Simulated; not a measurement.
# ScAg2, a composed functional: a self-consistent calculation at fixed positions

Program: an electronic-structure code (development build), plane waves with its own PAW datasets. The cell is a known structure type with other elements put in, at an estimated volume. It was generated, and needn't be a real material.

## Input

Lengths are in Å, energies in eV and positions fractional. Keys for the starting density, mixing and convergence are left out.

```yaml
crystal:
  lattice:
    - [0.0, 2.883654, 2.883654]
    - [2.883654, 0.0, 2.883654]
    - [2.883654, 2.883654, 0.0]
  atoms:
    - { symbol: Sc, position: [0.0, 0.0, 0.0] }
    - { symbol: Ag, position: [0.25, 0.25, 0.25] }
    - { symbol: Ag, position: [0.75, 0.75, 0.75] }
kpoints:
  mp_grid: { grid: [5, 5, 5], shift: [0.0, 0.0, 0.0] }
magnetization:
  spin_polarized: false
scf:
  occupations: { method: fermi_dirac, width: 0.0279 }
  lower_state_search: "off"
hamiltonian:
  pseudopotentials: { kind: paw }
  xc: { exchange: r2scan, correlation: pbe }
basis:
  ecutwfc: 500
```

## Result

- Free energy: -17344.6896 eV per cell, -5781.5632 eV per atom (its zero depends on the PAW datasets)
- Energy extrapolated to zero smearing: -17344.6863 eV per cell
- Valence electrons: 49
- k-points at the start of the run: 10
- Spin: not polarised

Electrons near each atom are the smooth valence density's integral over a sphere (radii in Å: Sc 1.40, Ag 1.40). The spheres may overlap, only waves up to 11 Å⁻¹ are summed, and the values aren't ionic charges.

| Atom | Electrons |
|---|---|
| Sc 1 | 10.33 |
| Ag 2 | 18.55 |
| Ag 3 | 18.55 |

Long-wave Fourier components of the smooth valence density, as its integral over the cell times exp(-iG·r), in electrons:

| h k l | d, Å | Re | Im |
|---|---|---|---|
| 0 0 1 | 3.330 | 6.86 | 0.00 |
| 0 1 0 | 3.330 | 6.86 | 0.00 |
| 1 0 0 | 3.330 | 6.86 | 0.00 |
| 1 1 1 | 3.330 | 6.86 | 0.00 |
| 0 1 1 | 2.884 | -18.3 | 0.00 |
| 1 0 1 | 2.884 | -18.3 | 0.00 |
| 1 1 0 | 2.884 | -18.3 | 0.00 |
| 0 1 -1 | 2.039 | 21.3 | 0.00 |
| 1 0 -1 | 2.039 | 21.3 | 0.00 |
| 1 1 2 | 2.039 | 21.3 | 0.00 |
| 1 2 1 | 2.039 | 21.3 | 0.00 |
| 1 -1 0 | 2.039 | 21.3 | 0.00 |
| 2 1 1 | 2.039 | 21.3 | 0.00 |
| 0 1 2 | 1.739 | 3.21 | 0.00 |

This state isn't known to be the ground state.
